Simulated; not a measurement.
# Pb2Tl4Zr2S8, PBE: a self-consistent calculation at fixed positions

Program: an electronic-structure code (development build), plane waves with its own PAW datasets. The cell is strained, with displaced atoms. It was generated, and needn't be a real material.

## Input

Lengths are in Å, energies in eV and positions fractional. Keys for the starting density, mixing and convergence are left out.

```yaml
crystal:
  lattice:
    - [0.057457, 8.093848, 0.001687]
    - [7.769018, -3.992871, -0.207587]
    - [2.399135, 0.014137, -6.202123]
  atoms:
    - { symbol: Pb, position: [0.596362, 0.035468, 0.688532] }
    - { symbol: Pb, position: [0.37814, 0.999771, 0.255234] }
    - { symbol: Tl, position: [0.628939, 0.48272, 0.818585] }
    - { symbol: Tl, position: [0.150685, 0.509132, 0.728999] }
    - { symbol: Tl, position: [0.405779, 0.512037, 0.257853] }
    - { symbol: Tl, position: [0.862857, 0.486265, 0.308591] }
    - { symbol: Zr, position: [0.102789, 0.997448, 0.743137] }
    - { symbol: Zr, position: [0.883639, 0.03213, 0.248001] }
    - { symbol: S, position: [0.181283, 0.170879, 0.027636] }
    - { symbol: S, position: [0.024612, 0.820662, 0.474931] }
    - { symbol: S, position: [0.785851, 0.76713, 0.954122] }
    - { symbol: S, position: [0.983261, 0.187373, 0.528408] }
    - { symbol: S, position: [0.44777, 0.215881, 0.557242] }
    - { symbol: S, position: [0.276887, 0.795927, 0.003788] }
    - { symbol: S, position: [0.541743, 0.78692, 0.473729] }
    - { symbol: S, position: [0.755246, 0.194101, 0.032787] }
kpoints:
  mp_grid: { grid: [3, 3, 3], shift: [0.0, 0.0, 0.5] }
magnetization:
  spin_polarized: false
scf:
  occupations: { method: fermi_dirac }
  lower_state_search: "off"
hamiltonian:
  pseudopotentials: { kind: paw }
  xc: pbe
basis:
  ecutwfc: 420
```

## Result

- Free energy: -85184.1671 eV per cell, -5324.0104 eV per atom (its zero depends on the PAW datasets)
- Energy extrapolated to zero smearing: -85184.1650 eV per cell
- Valence electrons: 152
- k-points at the start of the run: 14
- Spin: not polarised

Electrons near each atom are the smooth valence density's integral over a sphere (radii in Å: Pb 1.40, Tl 1.40, Zr 1.40, S 1.32). The spheres may overlap, only waves up to 11 Å⁻¹ are summed, and the values aren't ionic charges.

| Atom | Electrons |
|---|---|
| Pb 1 | 12.11 |
| Pb 2 | 12.01 |
| Tl 3 | 11.21 |
| Tl 4 | 11.17 |
| Tl 5 | 11.21 |
| Tl 6 | 11.18 |
| Zr 7 | 10.06 |
| Zr 8 | 10.21 |
| S 9 | 5.46 |
| S 10 | 5.38 |
| S 11 | 5.35 |
| S 12 | 5.47 |
| S 13 | 5.52 |
| S 14 | 5.29 |
| S 15 | 5.32 |
| S 16 | 5.47 |

Long-wave Fourier components of the smooth valence density, as its integral over the cell times exp(-iG·r), in electrons:

| h k l | d, Å | Re | Im |
|---|---|---|---|
| 0 1 0 | 7.197 | 12.2 | -4.60 |
| 1 0 0 | 7.095 | -3.22 | 0.28 |
| 1 -1 0 | 7.015 | -1.24 | -2.61 |
| 0 0 1 | 6.136 | -6.19 | -0.75 |
| 0 1 1 | 5.933 | -2.06 | 0.15 |
| 1 0 1 | 5.148 | -0.09 | 1.53 |
| 1 -1 -1 | 5.122 | 4.38 | -2.99 |
| 1 0 -1 | 4.260 | -0.72 | -0.57 |
| 1 -1 1 | 4.239 | 7.38 | -2.74 |
| 1 1 0 | 4.152 | 5.68 | -3.96 |
| 1 1 1 | 4.137 | -2.17 | -8.20 |
| 1 -2 0 | 4.104 | -5.69 | -1.85 |
| 1 -2 -1 | 4.092 | -8.45 | -1.46 |
| 2 -1 0 | 4.047 | 8.26 | 1.91 |

This state isn't known to be the ground state.
